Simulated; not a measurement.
# Ca2Pb6, a composed functional: a self-consistent calculation at fixed positions

Program: an electronic-structure code (development build), plane waves with its own PAW datasets. The cell is strained, with displaced atoms. It was generated, and needn't be a real material.

## Input

Lengths are in Å, energies in eV and positions fractional. Keys for the starting density, mixing and convergence are left out.

```yaml
crystal:
  lattice:
    - [5.038587, -0.005664, -4.99616]
    - [0.029453, 4.929497, 0.035117]
    - [4.960755, 0.06457, 4.918328]
  atoms:
    - { symbol: Ca, position: [0.98062, 0.036382, 0.917812] }
    - { symbol: Ca, position: [0.522313, 0.944764, 0.510251] }
    - { symbol: Pb, position: [0.232508, 0.512709, 0.824288] }
    - { symbol: Pb, position: [0.774374, 0.468748, 0.278423] }
    - { symbol: Pb, position: [0.985216, 0.981828, 0.422806] }
    - { symbol: Pb, position: [0.430949, 0.908593, 0.980974] }
    - { symbol: Pb, position: [0.270757, 0.460393, 0.276999] }
    - { symbol: Pb, position: [0.79705, 0.469924, 0.798648] }
kpoints:
  mp_grid: { grid: [3, 4, 3], shift: [0.0, 0.0, 0.0] }
magnetization:
  spin_polarized: false
scf:
  occupations: { method: methfessel_paxton, width: 0.0114 }
  lower_state_search: "off"
hamiltonian:
  pseudopotentials: { kind: paw }
  xc: { exchange: { rpw86: 0.86, b88: 0.14 }, correlation: pbe }
basis:
  ecutwfc: 420
```

## Result

- Free energy: -75576.1954 eV per cell, -9447.0244 eV per atom (its zero depends on the PAW datasets)
- Energy extrapolated to zero smearing: -75576.1954 eV per cell
- Valence electrons: 104
- k-points at the start of the run: 19
- Spin: not polarised

Electrons near each atom are the smooth valence density's integral over a sphere (radii in Å: Ca 1.40, Pb 1.40). The spheres may overlap, only waves up to 11 Å⁻¹ are summed, and the values aren't ionic charges.

| Atom | Electrons |
|---|---|
| Ca 1 | 8.62 |
| Ca 2 | 8.38 |
| Pb 3 | 12.20 |
| Pb 4 | 12.06 |
| Pb 5 | 12.07 |
| Pb 6 | 12.13 |
| Pb 7 | 12.03 |
| Pb 8 | 12.13 |

Long-wave Fourier components of the smooth valence density, as its integral over the cell times exp(-iG·r), in electrons:

| h k l | d, Å | Re | Im |
|---|---|---|---|
| 1 0 0 | 7.095 | 6.38 | -2.21 |
| 0 0 1 | 6.984 | 5.22 | -0.84 |
| 1 0 1 | 4.999 | -3.58 | -6.55 |
| 1 0 -1 | 4.956 | -3.86 | -8.41 |
| 0 1 0 | 4.929 | -8.03 | 1.99 |
| 0 1 1 | 4.063 | -7.56 | 2.14 |
| 1 -1 0 | 4.051 | -5.51 | 7.60 |
| 1 1 0 | 4.045 | 2.41 | -8.33 |
| 0 1 -1 | 3.992 | -2.30 | -0.14 |
| 2 0 0 | 3.548 | -6.20 | 15.9 |
| 1 1 1 | 3.531 | 1.60 | -9.10 |
| 1 -1 -1 | 3.520 | -5.70 | 9.98 |
| 0 0 2 | 3.492 | -5.85 | 31.6 |
| 1 -1 1 | 3.489 | -9.48 | -6.05 |

This state isn't known to be the ground state.
